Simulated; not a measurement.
# VF6Cs2Tl, r2SCAN +U: a self-consistent calculation at fixed positions

Program: an electronic-structure code (development build), plane waves with its own PAW datasets. The cell matches entry 1534151 of the Crystallography Open Database, at 1.044 times its volume per atom.

## Input

Lengths are in Å, energies in eV and positions fractional. Keys for the starting density, mixing and convergence are left out.

```yaml
crystal:
  lattice:
    - [0.0, 4.68294223, 4.68294223]
    - [4.68294223, 0.0, 4.68294223]
    - [4.68294223, 4.68294223, 0.0]
  atoms:
    - { symbol: V, position: [0.0, 0.0, 0.0] }
    - { symbol: F, position: [0.79, 0.21, 0.21] }
    - { symbol: F, position: [0.21, 0.79, 0.21] }
    - { symbol: F, position: [0.21, 0.79, 0.79] }
    - { symbol: F, position: [0.79, 0.21, 0.79] }
    - { symbol: F, position: [0.21, 0.21, 0.79] }
    - { symbol: F, position: [0.79, 0.79, 0.21] }
    - { symbol: Cs, position: [0.25, 0.25, 0.25] }
    - { symbol: Cs, position: [0.75, 0.75, 0.75] }
    - { symbol: Tl, position: [0.5, 0.5, 0.5] }
kpoints:
  mp_grid: { grid: [4, 4, 4], shift: [0.0, 0.0, 0.0] }
magnetization:
  spin_polarized: true
scf:
  occupations: { method: cold, width: 0.1322 }
hamiltonian:
  pseudopotentials: { kind: paw }
  xc: r2scan
  hubbard:
    projectors: all-electron-ortho-atomic
    sites: [{ species: V, l: d, u_eff: 5.23 }]
basis:
  ecutwfc: 500
```

## Result

- Free energy: -30615.9978 eV per cell, -3061.5998 eV per atom (its zero depends on the PAW datasets)
- Energy extrapolated to zero smearing: -30615.9978 eV per cell
- Valence electrons: 86
- k-points at the start of the run: 36 (the crystal's symmetry wasn't imposed)
- Spin: collinear
- Total spin moment of the cell: about 2.0 μB

Electrons near each atom are the smooth valence density's integral over a sphere (radii in Å: V 1.40, F 0.96, Cs 1.40, Tl 1.40). The spheres may overlap, only waves up to 11 Å⁻¹ are summed, and the values aren't ionic charges. The spin moments are the program's own, from other spheres that don't overlap.

| Atom | Electrons | Spin moment, μB |
|---|---|---|
| V 1 | 12.60 | 1.58 |
| F 2 | 6.74 | 0.00 |
| F 3 | 6.74 | 0.00 |
| F 4 | 6.74 | 0.00 |
| F 5 | 6.74 | 0.00 |
| F 6 | 6.74 | 0.00 |
| F 7 | 6.74 | 0.00 |
| Cs 8 | 6.67 | 0.00 |
| Cs 9 | 6.67 | 0.00 |
| Tl 10 | 11.14 | 0.00 |

Eigenvalues of the Hubbard occupation matrices (spin up; spin down):

- V 1 3d: 0.08 0.18 0.18 0.99 0.99; 0.06 0.06 0.07 0.16 0.16

Long-wave Fourier components of the smooth valence density, as its integral over the cell times exp(-iG·r), in electrons:

| h k l | d, Å | Re | Im |
|---|---|---|---|
| 0 0 1 | 5.407 | 10.3 | 0.00 |
| 0 1 0 | 5.407 | 10.3 | 0.00 |
| 1 0 0 | 5.407 | 10.3 | 0.00 |
| 1 1 1 | 5.407 | 10.3 | 0.00 |
| 0 1 1 | 4.683 | 23.5 | 0.00 |
| 1 0 1 | 4.683 | 23.5 | 0.00 |
| 1 1 0 | 4.683 | 23.5 | 0.00 |
| 0 1 -1 | 3.311 | 14.7 | 0.00 |
| 1 0 -1 | 3.311 | 14.6 | 0.00 |
| 1 1 2 | 3.311 | 14.6 | 0.00 |
| 1 -1 0 | 3.311 | 14.7 | 0.00 |
| 1 2 1 | 3.311 | 14.7 | 0.00 |
| 2 1 1 | 3.311 | 14.6 | 0.00 |
| 0 1 2 | 2.824 | -0.82 | 0.00 |

This state isn't known to be the ground state.
